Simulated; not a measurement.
# Au2Hg4O6, PBE: a self-consistent calculation at fixed positions

Program: an electronic-structure code (development build), plane waves with its own PAW datasets. The cell is a known structure type with other elements put in, then strained and with its atoms displaced. It was generated, and needn't be a real material.

## Input

Lengths are in Å, energies in eV and positions fractional. Keys for the starting density, mixing and convergence are left out.

```yaml
crystal:
  lattice:
    - [-0.025803, 5.53899, -0.076055]
    - [4.868421, -2.791874, 0.102753]
    - [-0.086263, 0.087909, -6.446107]
  atoms:
    - { symbol: Au, position: [0.344185, 0.680813, 0.650542] }
    - { symbol: Au, position: [0.667754, 0.326647, 0.351439] }
    - { symbol: Hg, position: [0.666005, 0.320202, 0.870406] }
    - { symbol: Hg, position: [0.338695, 0.677588, 0.127057] }
    - { symbol: O, position: [0.765797, 0.533457, 0.545559] }
    - { symbol: O, position: [0.236124, 0.465767, 0.453832] }
    - { symbol: Hg, position: [0.002634, 0.008575, 0.499794] }
    - { symbol: Hg, position: [0.993165, 0.996439, 0.995032] }
    - { symbol: O, position: [0.192916, 0.813793, 0.782027] }
    - { symbol: O, position: [0.367536, 0.189661, 0.224038] }
    - { symbol: O, position: [0.805559, 0.189379, 0.226213] }
    - { symbol: O, position: [0.613647, 0.816587, 0.78438] }
kpoints:
  mp_grid: { grid: [4, 4, 3], shift: [0.0, 0.5, 0.5] }
magnetization:
  spin_polarized: false
scf:
  occupations: { method: fermi_dirac }
  lower_state_search: "off"
hamiltonian:
  pseudopotentials: { kind: paw }
  xc: pbe
basis:
  ecutwfc: 420
```

## Result

- Free energy: -84921.9633 eV per cell, -7076.8303 eV per atom (its zero depends on the PAW datasets)
- Energy extrapolated to zero smearing: -84921.8855 eV per cell
- Valence electrons: 154
- k-points at the start of the run: 24
- Spin: not polarised

Electrons near each atom are the smooth valence density's integral over a sphere (radii in Å: Au 1.40, Hg 1.40, O 0.95). The spheres may overlap, only waves up to 11 Å⁻¹ are summed, and the values aren't ionic charges.

| Atom | Electrons |
|---|---|
| Au 1 | 21.10 |
| Au 2 | 21.08 |
| Hg 3 | 18.56 |
| Hg 4 | 18.55 |
| O 5 | 6.08 |
| O 6 | 6.01 |
| Hg 7 | 18.56 |
| Hg 8 | 18.58 |
| O 9 | 6.07 |
| O 10 | 5.89 |
| O 11 | 6.23 |
| O 12 | 6.15 |

Long-wave Fourier components of the smooth valence density, as its integral over the cell times exp(-iG·r), in electrons:

| h k l | d, Å | Re | Im |
|---|---|---|---|
| 0 0 1 | 6.443 | -1.64 | 0.73 |
| 0 1 0 | 4.854 | 2.83 | -0.44 |
| 1 -1 0 | 4.828 | -4.11 | 1.74 |
| 1 0 0 | 4.792 | -3.20 | 0.82 |
| 1 -1 1 | 3.934 | -4.94 | -0.24 |
| 0 1 -1 | 3.927 | 28.4 | 0.46 |
| 1 0 1 | 3.864 | -3.87 | -0.10 |
| 0 1 1 | 3.828 | -10.3 | 2.80 |
| 1 0 -1 | 3.826 | -3.68 | 0.76 |
| 1 -1 -1 | 3.797 | -4.01 | 0.71 |
| 0 0 2 | 3.221 | 8.42 | 1.84 |
| 1 -2 0 | 2.805 | 66.3 | 1.26 |
| 1 1 0 | 2.783 | 66.1 | -1.87 |
| 2 -1 0 | 2.769 | 61.3 | -2.27 |

This state isn't known to be the ground state.
